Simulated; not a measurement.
# Co2Nb2O8, PBE +U: a self-consistent calculation at fixed positions

Program: an electronic-structure code (development build), plane waves with its own PAW datasets. The cell is strained, with displaced atoms. It was generated, and needn't be a real material.

## Input

Lengths are in Å, energies in eV and positions fractional. Keys for the starting density, mixing and convergence are left out.

```yaml
crystal:
  lattice:
    - [-0.025402, 3.746789, 0.01905]
    - [6.203815, -1.914486, 0.063446]
    - [1.935451, -0.044883, -6.23371]
  atoms:
    - { symbol: Co, position: [0.18807, 0.385643, 0.20407], spin: 3.0 }
    - { symbol: Co, position: [0.81301, 0.620176, 0.800783], spin: 3.0 }
    - { symbol: Nb, position: [0.090385, 0.203013, 0.767715], spin: 1.0 }
    - { symbol: Nb, position: [0.899099, 0.793654, 0.232475], spin: 1.0 }
    - { symbol: O, position: [0.259458, 0.529888, 0.861337] }
    - { symbol: O, position: [0.753605, 0.475316, 0.14548] }
    - { symbol: O, position: [0.365396, 0.725459, 0.1916] }
    - { symbol: O, position: [0.648218, 0.278278, 0.799186] }
    - { symbol: O, position: [0.062004, 0.116999, 0.129535] }
    - { symbol: O, position: [0.931596, 0.878085, 0.866137] }
    - { symbol: O, position: [0.130007, 0.270157, 0.486053] }
    - { symbol: O, position: [0.869656, 0.722717, 0.513255] }
kpoints:
  mp_grid: { grid: [5, 3, 3], shift: [0.0, 0.0, 0.5] }
magnetization:
  spin_polarized: true
scf:
  occupations: { method: cold, width: 0.0691 }
hamiltonian:
  pseudopotentials: { kind: paw }
  xc: pbe
  hubbard:
    projectors: all-electron-ortho-atomic
    sites:
      - { species: Co, l: d, u_eff: 2.28 }
      - { species: Nb, l: d, u_eff: 2.02 }
basis:
  ecutwfc: 420
```

## Result

- Free energy: -23891.8838 eV per cell, -1990.9903 eV per atom (its zero depends on the PAW datasets)
- Energy extrapolated to zero smearing: -23891.8838 eV per cell
- Valence electrons: 108
- k-points at the start of the run: 23
- Spin: collinear, with every site's spin moment under 0.01 μB

Electrons near each atom are the smooth valence density's integral over a sphere (radii in Å: Co 1.39, Nb 1.40, O 0.95). The spheres may overlap, only waves up to 11 Å⁻¹ are summed, and the values aren't ionic charges.

| Atom | Electrons |
|---|---|
| Co 1 | 17.56 |
| Co 2 | 17.65 |
| Nb 3 | 12.25 |
| Nb 4 | 12.29 |
| O 5 | 5.64 |
| O 6 | 5.66 |
| O 7 | 5.81 |
| O 8 | 5.81 |
| O 9 | 5.77 |
| O 10 | 5.80 |
| O 11 | 5.84 |
| O 12 | 5.83 |

Long-wave Fourier components of the smooth valence density, as its integral over the cell times exp(-iG·r), in electrons:

| h k l | d, Å | Re | Im |
|---|---|---|---|
| 0 0 1 | 6.256 | 18.9 | -0.11 |
| 0 1 0 | 5.934 | -23.3 | 0.77 |
| 0 1 1 | 5.091 | -4.44 | 1.54 |
| 0 1 -1 | 3.798 | -5.93 | 0.24 |
| 1 -1 0 | 3.583 | 28.4 | 0.57 |
| 1 0 0 | 3.563 | 32.3 | 0.86 |
| 1 -1 -1 | 3.246 | -15.4 | 0.26 |
| 1 0 1 | 3.202 | -16.0 | 0.43 |
| 0 1 2 | 3.164 | 5.38 | -0.30 |
| 0 0 2 | 3.128 | -34.9 | 0.33 |
| 0 2 1 | 3.037 | 34.9 | -1.45 |
| 1 0 -1 | 3.000 | 18.7 | -0.06 |
| 1 -1 1 | 2.988 | 17.1 | 0.41 |
| 0 2 0 | 2.967 | -16.7 | -0.75 |

This state isn't known to be the ground state.
